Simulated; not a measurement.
# NaZn4As3, HSE06: a self-consistent calculation at fixed positions

Program: an electronic-structure code (development build), plane waves with its own PAW datasets. The cell is strained, with displaced atoms. It was generated, and needn't be a real material.

## Input

Lengths are in Å, energies in eV and positions fractional. Keys for the starting density, mixing and convergence are left out.

```yaml
crystal:
  lattice:
    - [2.069972, 3.587719, -0.000117]
    - [-2.07456, 3.590368, 0.004914]
    - [-0.011687, -2.38542, 11.049344]
  atoms:
    - { symbol: Na, position: [0.50138, 0.503488, 0.503566] }
    - { symbol: Zn, position: [0.093283, 0.086746, 0.272474] }
    - { symbol: Zn, position: [0.900538, 0.903483, 0.720021] }
    - { symbol: Zn, position: [0.297663, 0.310941, 0.900621] }
    - { symbol: Zn, position: [0.695409, 0.704637, 0.095445] }
    - { symbol: As, position: [0.229623, 0.226307, 0.676796] }
    - { symbol: As, position: [0.77616, 0.786516, 0.320423] }
    - { symbol: As, position: [0.995421, 0.004492, 0.00682] }
kpoints:
  mp_grid: { grid: [3, 3, 1], shift: [0, 0, 0] }
magnetization:
  spin_polarized: false
scf:
  occupations: { method: gaussian, width: 0.0139 }
hamiltonian:
  pseudopotentials: { kind: paw }
  xc: hse06
basis:
  ecutwfc: 420
```

## Result

The hybrid ran on the mesh above. Its free energy and density were then corrected to a 5×5×2 mesh, by adding the change that a PBE run showed between the two meshes.

- Free energy: -29337.0242 eV per cell, -3667.1280 eV per atom (its zero depends on the PAW datasets)
- Valence electrons: 102
- k-points at the start of the run: 5
- Spin: not polarised

Electrons near each atom are the smooth valence density's integral over a sphere (radii in Å: Na 1.40, Zn 1.40, As 1.40). The spheres may overlap, only waves up to 11 Å⁻¹ are summed, and the values aren't ionic charges.

| Atom | Electrons |
|---|---|
| Na 1 | 8.26 |
| Zn 2 | 11.33 |
| Zn 3 | 11.32 |
| Zn 4 | 11.17 |
| Zn 5 | 11.25 |
| As 6 | 14.28 |
| As 7 | 14.28 |
| As 8 | 14.21 |

Long-wave Fourier components of the smooth valence density, as its integral over the cell times exp(-iG·r), in electrons:

| h k l | d, Å | Re | Im |
|---|---|---|---|
| 0 0 1 | 11.051 | 8.29 | -0.42 |
| 0 0 2 | 5.526 | -8.21 | -2.50 |
| 0 0 3 | 3.684 | 30.4 | 0.06 |
| 0 1 0 | 3.571 | 17.7 | 0.44 |
| 1 1 -1 | 3.568 | 16.8 | 0.99 |
| 1 0 0 | 3.566 | 16.7 | 0.50 |
| 1 1 0 | 3.509 | -10.4 | 1.77 |
| 0 1 -1 | 3.508 | -10.8 | 2.19 |
| 1 0 -1 | 3.507 | -9.96 | 1.30 |
| 0 1 1 | 3.299 | 27.7 | -2.42 |
| 1 1 -2 | 3.292 | 29.3 | -0.66 |
| 1 0 1 | 3.290 | 28.0 | -0.89 |
| 1 1 1 | 3.158 | -15.7 | -1.79 |
| 1 0 -2 | 3.157 | -16.0 | 0.96 |

This state isn't known to be the ground state.
